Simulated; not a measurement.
# Co4Cl8, r2SCAN: a self-consistent calculation at fixed positions

Program: an electronic-structure code (development build), plane waves with its own PAW datasets. The cell is a slab in vacuum. It was generated, and needn't be a real material.

## Input

Lengths are in Å, energies in eV and positions fractional. Keys for the starting density, mixing and convergence are left out.

```yaml
crystal:
  lattice:
    - [3.565131, 0.0, 0.0]
    - [1.786419, 5.853813, 0.0]
    - [0.0, 0.0, 23.176458]
  atoms:
    - { symbol: Co, position: [0.622464, 0.923583, 0.110879] }
    - { symbol: Co, position: [0.132746, 0.829537, 0.226151] }
    - { symbol: Co, position: [0.73307, 0.725525, 0.373331] }
    - { symbol: Co, position: [0.212827, 0.666863, 0.50377] }
    - { symbol: Cl, position: [0.240622, 0.73674, 0.058789] }
    - { symbol: Cl, position: [0.7565, 0.64114, 0.184078] }
    - { symbol: Cl, position: [0.285912, 0.558178, 0.312948] }
    - { symbol: Cl, position: [0.827128, 0.480339, 0.437722] }
    - { symbol: Cl, position: [0.54254, 0.189834, 0.019937] }
    - { symbol: Cl, position: [0.005176, 0.121792, 0.154589] }
    - { symbol: Cl, position: [0.584776, 0.045299, 0.290819] }
    - { symbol: Cl, position: [0.06849, 0.965934, 0.417771] }
kpoints:
  mp_grid: { grid: [5, 3, 1], shift: [0.0, 0.0, 0.0] }
magnetization:
  spin_polarized: false
scf:
  occupations: { method: fermi_dirac, width: 0.023 }
  lower_state_search: "off"
hamiltonian:
  pseudopotentials: { kind: paw }
  xc: r2scan
basis:
  ecutwfc: 500
```

## Result

- Free energy: -29194.8379 eV per cell, -2432.9032 eV per atom (its zero depends on the PAW datasets)
- Energy extrapolated to zero smearing: -29194.8120 eV per cell
- Valence electrons: 124
- k-points at the start of the run: 8
- Spin: not polarised

Electrons near each atom are the smooth valence density's integral over a sphere (radii in Å: Co 1.39, Cl 1.28). The spheres may overlap, only waves up to 11 Å⁻¹ are summed, and the values aren't ionic charges.

| Atom | Electrons |
|---|---|
| Co 1 | 16.35 |
| Co 2 | 16.32 |
| Co 3 | 16.50 |
| Co 4 | 15.87 |
| Cl 5 | 6.12 |
| Cl 6 | 6.28 |
| Cl 7 | 6.19 |
| Cl 8 | 6.31 |
| Cl 9 | 6.02 |
| Cl 10 | 6.24 |
| Cl 11 | 6.14 |
| Cl 12 | 6.17 |

Long-wave Fourier components of the smooth valence density, as its integral over the cell times exp(-iG·r), in electrons:

| h k l | d, Å | Re | Im |
|---|---|---|---|
| 0 0 1 | 23.177 | -9.94 | -73.7 |
| 0 0 2 | 11.588 | 5.52 | -4.00 |
| 0 0 3 | 7.726 | -14.8 | -22.0 |
| 0 1 0 | 5.854 | 13.3 | 50.9 |
| 0 0 4 | 5.794 | -0.44 | 2.53 |
| 0 1 1 | 5.676 | 55.5 | -33.4 |
| 0 1 -1 | 5.676 | -6.78 | -2.12 |
| 0 1 2 | 5.225 | -14.3 | -19.9 |
| 0 1 -2 | 5.225 | -8.83 | 17.7 |
| 0 1 3 | 4.666 | 3.12 | -17.4 |
| 0 1 -3 | 4.666 | -6.75 | -8.27 |
| 0 0 5 | 4.635 | -3.98 | -0.92 |
| 0 1 4 | 4.118 | -13.3 | -1.20 |
| 0 1 -4 | 4.118 | -9.72 | 0.75 |

This state isn't known to be the ground state.
